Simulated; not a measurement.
# Cs2Au2Te2, PBE: a self-consistent calculation at fixed positions

Program: an electronic-structure code (development build), plane waves with its own PAW datasets. The cell is strained, with displaced atoms. It was generated, and needn't be a real material.

## Input

Lengths are in Å, energies in eV and positions fractional. Keys for the starting density, mixing and convergence are left out.

```yaml
crystal:
  lattice:
    - [6.208324, 0.026871, 0.07475]
    - [0.023047, 5.118532, -0.075385]
    - [0.086316, -0.101494, 7.0593]
  atoms:
    - { symbol: Cs, position: [0.260384, 0.497562, 0.701047] }
    - { symbol: Cs, position: [0.762673, 0.496266, 0.281473] }
    - { symbol: Au, position: [0.997203, 0.987751, 0.993] }
    - { symbol: Au, position: [0.501912, 0.000274, 0.015577] }
    - { symbol: Te, position: [0.259101, 0.988515, 0.288123] }
    - { symbol: Te, position: [0.76721, 0.998423, 0.709451] }
kpoints:
  mp_grid: { grid: [3, 4, 3], shift: [0.0, 0.5, 0.5] }
magnetization:
  spin_polarized: false
scf:
  occupations: { method: fermi_dirac }
  lower_state_search: "off"
hamiltonian:
  pseudopotentials: { kind: paw }
  xc: pbe
basis:
  ecutwfc: 420
```

## Result

- Free energy: -51603.9343 eV per cell, -8600.6557 eV per atom (its zero depends on the PAW datasets)
- Energy extrapolated to zero smearing: -51603.9342 eV per cell
- Valence electrons: 88
- k-points at the start of the run: 18
- Spin: not polarised

Electrons near each atom are the smooth valence density's integral over a sphere (radii in Å: Cs 1.40, Au 1.40, Te 1.40). The spheres may overlap, only waves up to 11 Å⁻¹ are summed, and the values aren't ionic charges.

| Atom | Electrons |
|---|---|
| Cs 1 | 6.69 |
| Cs 2 | 6.70 |
| Au 3 | 17.94 |
| Au 4 | 17.98 |
| Te 5 | 14.29 |
| Te 6 | 14.24 |

Long-wave Fourier components of the smooth valence density, as the integral over the cell of the density times exp(-iG·r), in electrons:

| h k l | d, Å | Re | Im |
|---|---|---|---|
| 0 0 1 | 7.056 | 23.9 | -1.17 |
| 1 0 0 | 6.207 | 0.81 | 0.44 |
| 0 1 0 | 5.117 | 46.1 | 2.04 |
| 1 0 1 | 4.718 | -14.0 | 4.32 |
| 1 0 -1 | 4.605 | 13.7 | -2.57 |
| 0 1 -1 | 4.201 | 25.3 | 1.59 |
| 0 1 1 | 4.086 | 26.1 | 0.24 |
| 1 1 0 | 3.966 | 1.21 | 1.48 |
| 1 -1 0 | 3.930 | -0.24 | -0.67 |
| 0 0 2 | 3.528 | 0.40 | -2.49 |
| 1 -1 1 | 3.490 | -27.7 | 3.87 |
| 1 1 -1 | 3.468 | 27.5 | -2.23 |
| 1 1 1 | 3.447 | -27.9 | 3.96 |
| 1 -1 -1 | 3.379 | 26.9 | -6.14 |

This state isn't known to be the ground state.
